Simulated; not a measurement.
# K4ZnAs2, r2SCAN: a self-consistent calculation at fixed positions

Program: an electronic-structure code (development build), plane waves with its own PAW datasets. The cell is strained, with displaced atoms. It was generated, and needn't be a real material.

## Input

Lengths are in Å, energies in eV and positions fractional. Keys for the starting density, mixing and convergence are left out.

```yaml
crystal:
  lattice:
    - [5.784477, -0.000926, -0.002892]
    - [2.891034, 5.011247, 0.000903]
    - [2.887338, 1.674328, 8.992925]
  atoms:
    - { symbol: K, position: [0.782236, 0.789133, 0.626646] }
    - { symbol: K, position: [0.205518, 0.228034, 0.369154] }
    - { symbol: K, position: [0.634225, 0.59492, 0.162179] }
    - { symbol: K, position: [0.402557, 0.396948, 0.832477] }
    - { symbol: Zn, position: [0.993901, 0.997166, 0.996912] }
    - { symbol: As, position: [0.910033, 0.909712, 0.264756] }
    - { symbol: As, position: [0.097662, 0.079007, 0.756287] }
kpoints:
  mp_grid: { grid: [4, 4, 2], shift: [0.5, 0.5, 0.5] }
magnetization:
  spin_polarized: false
scf:
  occupations: { method: fermi_dirac }
  lower_state_search: "off"
hamiltonian:
  pseudopotentials: { kind: paw }
  xc: r2scan
basis:
  ecutwfc: 500
```

## Result

- Free energy: -19228.6693 eV per cell, -2746.9528 eV per atom (its zero depends on the PAW datasets)
- Energy extrapolated to zero smearing: -19228.6691 eV per cell
- Valence electrons: 78
- k-points at the start of the run: 16
- Spin: not polarised

Electrons near each atom are the smooth valence density's integral over a sphere (radii in Å: K 1.40, Zn 1.40, As 1.40). The spheres may overlap, only waves up to 11 Å⁻¹ are summed, and the values aren't ionic charges.

| Atom | Electrons |
|---|---|
| K 1 | 7.84 |
| K 2 | 7.83 |
| K 3 | 7.83 |
| K 4 | 7.83 |
| Zn 5 | 11.42 |
| As 6 | 14.01 |
| As 7 | 14.16 |

Long-wave Fourier components of the smooth valence density, as its integral over the cell times exp(-iG·r), in electrons:

| h k l | d, Å | Re | Im |
|---|---|---|---|
| 0 0 1 | 8.994 | 7.70 | 0.22 |
| 1 0 0 | 4.928 | 25.0 | 1.19 |
| 0 1 0 | 4.927 | 24.2 | 0.56 |
| 1 1 1 | 4.925 | 27.8 | 0.23 |
| 0 1 1 | 4.699 | 12.3 | 0.51 |
| 1 1 0 | 4.697 | 11.9 | 0.60 |
| 1 0 1 | 4.695 | 14.6 | -1.48 |
| 0 0 2 | 4.497 | -22.2 | 3.53 |
| 1 0 -1 | 4.025 | -9.33 | 1.32 |
| 0 1 -1 | 4.021 | -7.26 | -1.89 |
| 1 1 2 | 4.021 | -8.10 | 3.03 |
| 0 1 2 | 3.674 | 11.1 | 2.80 |
| 1 1 -1 | 3.672 | 10.6 | -2.79 |
| 1 0 2 | 3.670 | 12.2 | 3.59 |

This state isn't known to be the ground state.
